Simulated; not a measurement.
# Ge4Cu2Fe4, PBE: a self-consistent calculation at fixed positions

Program: an electronic-structure code (development build), plane waves with its own PAW datasets. The cell matches entry 1540756 of the Crystallography Open Database, at 0.991 times its volume per atom.

## Input

Lengths are in Å, energies in eV and positions fractional. Keys for the starting density, mixing and convergence are left out.

```yaml
crystal:
  lattice:
    - [4.963234, 0.0, 0.0]
    - [0.0, 3.958224, 0.0]
    - [0.0, 0.0, 6.756897]
  atoms:
    - { symbol: Ge, position: [0.25, 0.5, 0.803] }
    - { symbol: Ge, position: [0.75, 0.5, 0.197] }
    - { symbol: Cu, position: [0.0, 0.0, 0.0] }
    - { symbol: Cu, position: [0.5, 0.0, 0.0] }
    - { symbol: Fe, position: [0.25, 0.5, 0.154] }
    - { symbol: Fe, position: [0.75, 0.5, 0.846] }
    - { symbol: Fe, position: [0.0, 0.5, 0.5] }
    - { symbol: Fe, position: [0.5, 0.5, 0.5] }
    - { symbol: Ge, position: [0.25, 0.0, 0.374] }
    - { symbol: Ge, position: [0.75, 0.0, 0.626] }
kpoints:
  mp_grid: { grid: [4, 5, 3], shift: [0.0, 0.5, 0.5] }
magnetization:
  spin_polarized: false
scf:
  occupations: { method: fermi_dirac }
  lower_state_search: "off"
hamiltonian:
  pseudopotentials: { kind: paw }
  xc: pbe
basis:
  ecutwfc: 420
```

## Result

- Free energy: -48352.9577 eV per cell, -4835.2958 eV per atom (its zero depends on the PAW datasets)
- Energy extrapolated to zero smearing: -48352.7956 eV per cell
- Valence electrons: 158
- k-points at the start of the run: 18
- Spin: not polarised

Electrons near each atom are the smooth valence density's integral over a sphere (radii in Å: Ge 1.40, Cu 1.40, Fe 1.40). The spheres may overlap, only waves up to 11 Å⁻¹ are summed, and the values aren't ionic charges.

| Atom | Electrons |
|---|---|
| Ge 1 | 13.27 |
| Ge 2 | 13.27 |
| Cu 3 | 18.80 |
| Cu 4 | 18.80 |
| Fe 5 | 16.15 |
| Fe 6 | 16.15 |
| Fe 7 | 16.16 |
| Fe 8 | 16.16 |
| Ge 9 | 13.12 |
| Ge 10 | 13.12 |

Long-wave Fourier components of the smooth valence density, as its integral over the cell times exp(-iG·r), in electrons:

| h k l | d, Å | Re | Im |
|---|---|---|---|
| 0 0 1 | 6.757 | 13.3 | 0.00 |
| 1 0 1 | 4.000 | -16.5 | 0.00 |
| 1 0 -1 | 4.000 | 16.5 | 0.00 |
| 0 1 0 | 3.958 | -20.1 | 0.00 |
| 0 1 1 | 3.415 | 20.1 | 0.00 |
| 0 1 -1 | 3.415 | 20.1 | 0.00 |
| 0 0 2 | 3.378 | 30.0 | 0.00 |
| 1 1 1 | 2.814 | -12.6 | 0.00 |
| 1 1 -1 | 2.814 | 12.6 | 0.00 |
| 1 -1 1 | 2.814 | -12.6 | 0.00 |
| 1 -1 -1 | 2.814 | 12.6 | 0.00 |
| 1 0 2 | 2.793 | 9.27 | 0.00 |
| 1 0 -2 | 2.793 | -9.27 | 0.00 |
| 0 1 2 | 2.570 | 27.2 | 0.00 |

This state isn't known to be the ground state.
